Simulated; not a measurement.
# LaCo2B2, r2SCAN: a self-consistent calculation at fixed positions

Program: an electronic-structure code (development build), plane waves with its own PAW datasets. The cell is disordered. It was generated, and needn't be a real material.

## Input

Lengths are in Å, energies in eV and positions fractional. Keys for the starting density, mixing and convergence are left out.

```yaml
crystal:
  lattice:
    - [4.597649, 0.484088, 0.973793]
    - [0.496288, 4.157933, 0.055921]
    - [0.503525, -0.74072, 3.766454]
  atoms:
    - { symbol: La, position: [0.090092, 0.092497, 0.315638] }
    - { symbol: Co, position: [0.688566, 0.029665, 0.949384] }
    - { symbol: Co, position: [0.655536, 0.676511, 0.349407] }
    - { symbol: B, position: [0.503669, 0.200798, 0.571464] }
    - { symbol: B, position: [0.23129, 0.598, 0.602439] }
kpoints:
  mp_grid: { grid: [4, 5, 5], shift: [0.0, 0.5, 0.5] }
magnetization:
  spin_polarized: false
scf:
  occupations: { method: cold, width: 0.0282 }
  lower_state_search: "off"
hamiltonian:
  pseudopotentials: { kind: paw }
  xc: r2scan
basis:
  ecutwfc: 500
```

## Result

- Free energy: -16837.6895 eV per cell, -3367.5379 eV per atom (its zero depends on the PAW datasets)
- Energy extrapolated to zero smearing: -16837.6897 eV per cell
- Valence electrons: 51
- k-points at the start of the run: 51
- Spin: not polarised

Electrons near each atom are the smooth valence density's integral over a sphere (radii in Å: La 1.40, Co 1.39, B 1.15). The spheres may overlap, only waves up to 11 Å⁻¹ are summed, and the values aren't ionic charges.

| Atom | Electrons |
|---|---|
| La 1 | 8.60 |
| Co 2 | 17.01 |
| Co 3 | 16.91 |
| B 4 | 2.98 |
| B 5 | 2.70 |

Long-wave Fourier components of the smooth valence density, as its integral over the cell times exp(-iG·r), in electrons:

| h k l | d, Å | Re | Im |
|---|---|---|---|
| 1 0 0 | 4.306 | -10.0 | 20.1 |
| 0 1 0 | 3.959 | 11.7 | 6.03 |
| 0 0 1 | 3.570 | -0.14 | -9.79 |
| 1 1 0 | 3.449 | -6.92 | 0.00 |
| 1 0 1 | 3.409 | 2.85 | 7.78 |
| 0 1 -1 | 3.052 | 6.30 | -12.3 |
| 1 -1 1 | 2.594 | -14.7 | -5.97 |
| 1 1 1 | 2.572 | -14.6 | 19.0 |
| 1 -1 0 | 2.570 | 7.14 | 11.2 |
| 1 1 -1 | 2.398 | 14.7 | 12.6 |
| 0 1 1 | 2.376 | 20.0 | -1.79 |
| 1 0 -1 | 2.365 | -3.88 | 3.97 |
| 2 0 1 | 2.228 | -12.4 | -0.41 |
| 2 1 0 | 2.171 | 2.14 | -7.44 |

This state isn't known to be the ground state.
